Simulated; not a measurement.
# Er7Ru, PBE: a self-consistent calculation at fixed positions

Program: an electronic-structure code (development build), plane waves with its own PAW datasets. The system is an isolated atom, molecule or cluster in a periodic box.

## Input

Lengths are in Å, energies in eV and positions fractional. Keys for the starting density, mixing and convergence are left out.

```yaml
crystal:
  lattice:
    - [13.633658, 0.0, 0.0]
    - [0.0, 11.593325, 0.0]
    - [0.0, 0.0, 12.37993]
  atoms:
    - { symbol: Er, position: [0.420340904, 0.448377421, 0.526715211] }
    - { symbol: Ru, position: [0.573429498, 0.505587376, 0.449677323] }
    - { symbol: Er, position: [0.479995477, 0.590955412, 0.308406616] }
    - { symbol: Er, position: [0.661134759, 0.418521331, 0.593898729] }
    - { symbol: Er, position: [0.578193193, 0.329331953, 0.345719019] }
    - { symbol: Er, position: [0.563350188, 0.670668047, 0.554813876] }
    - { symbol: Er, position: [0.719953915, 0.559649998, 0.367261814] }
    - { symbol: Er, position: [0.280046085, 0.54862083, 0.691593384] }
kpoints:
  mp_grid: { grid: [1, 1, 1], shift: [0.0, 0.0, 0.0] }
magnetization:
  spin_polarized: false
scf:
  occupations: { method: fermi_dirac, width: 0.0823 }
  lower_state_search: "off"
hamiltonian:
  pseudopotentials: { kind: paw }
  xc: pbe
basis:
  ecutwfc: 420
```

## Result

- Free energy: -90470.0239 eV per cell, -11308.7530 eV per atom (its zero depends on the PAW datasets)
- Energy extrapolated to zero smearing: -90468.5354 eV per cell
- Valence electrons: 170
- k-points at the start of the run: 1
- Spin: not polarised

Electrons near each atom are the smooth valence density's integral over a sphere (radii in Å: Er 1.40, Ru 1.40). The spheres may overlap, only waves up to 11 Å⁻¹ are summed, and the values aren't ionic charges.

| Atom | Electrons |
|---|---|
| Er 1 | 20.32 |
| Ru 2 | 16.39 |
| Er 3 | 20.27 |
| Er 4 | 20.27 |
| Er 5 | 20.23 |
| Er 6 | 20.32 |
| Er 7 | 20.31 |
| Er 8 | 19.97 |

Long-wave Fourier components of the smooth valence density, as its integral over the cell times exp(-iG·r), in electrons:

| h k l | d, Å | Re | Im |
|---|---|---|---|
| 1 0 0 | 13.634 | -112 | 30.5 |
| 0 0 1 | 12.380 | -115 | -15.6 |
| 0 1 0 | 11.593 | -132 | 9.02 |
| 1 0 1 | 9.165 | 111 | -7.67 |
| 1 0 -1 | 9.165 | 48.9 | -52.0 |
| 1 1 0 | 8.832 | 89.7 | -22.3 |
| 1 -1 0 | 8.832 | 76.2 | -14.8 |
| 0 1 1 | 8.462 | 85.5 | 4.55 |
| 0 1 -1 | 8.462 | 93.6 | -12.1 |
| 1 1 1 | 7.190 | -82.2 | 12.4 |
| 1 1 -1 | 7.190 | -36.8 | 33.3 |
| 1 -1 1 | 7.190 | -91.1 | -1.49 |
| 1 -1 -1 | 7.190 | -28.7 | 37.9 |
| 2 0 0 | 6.817 | 18.3 | -38.7 |

This state isn't known to be the ground state.
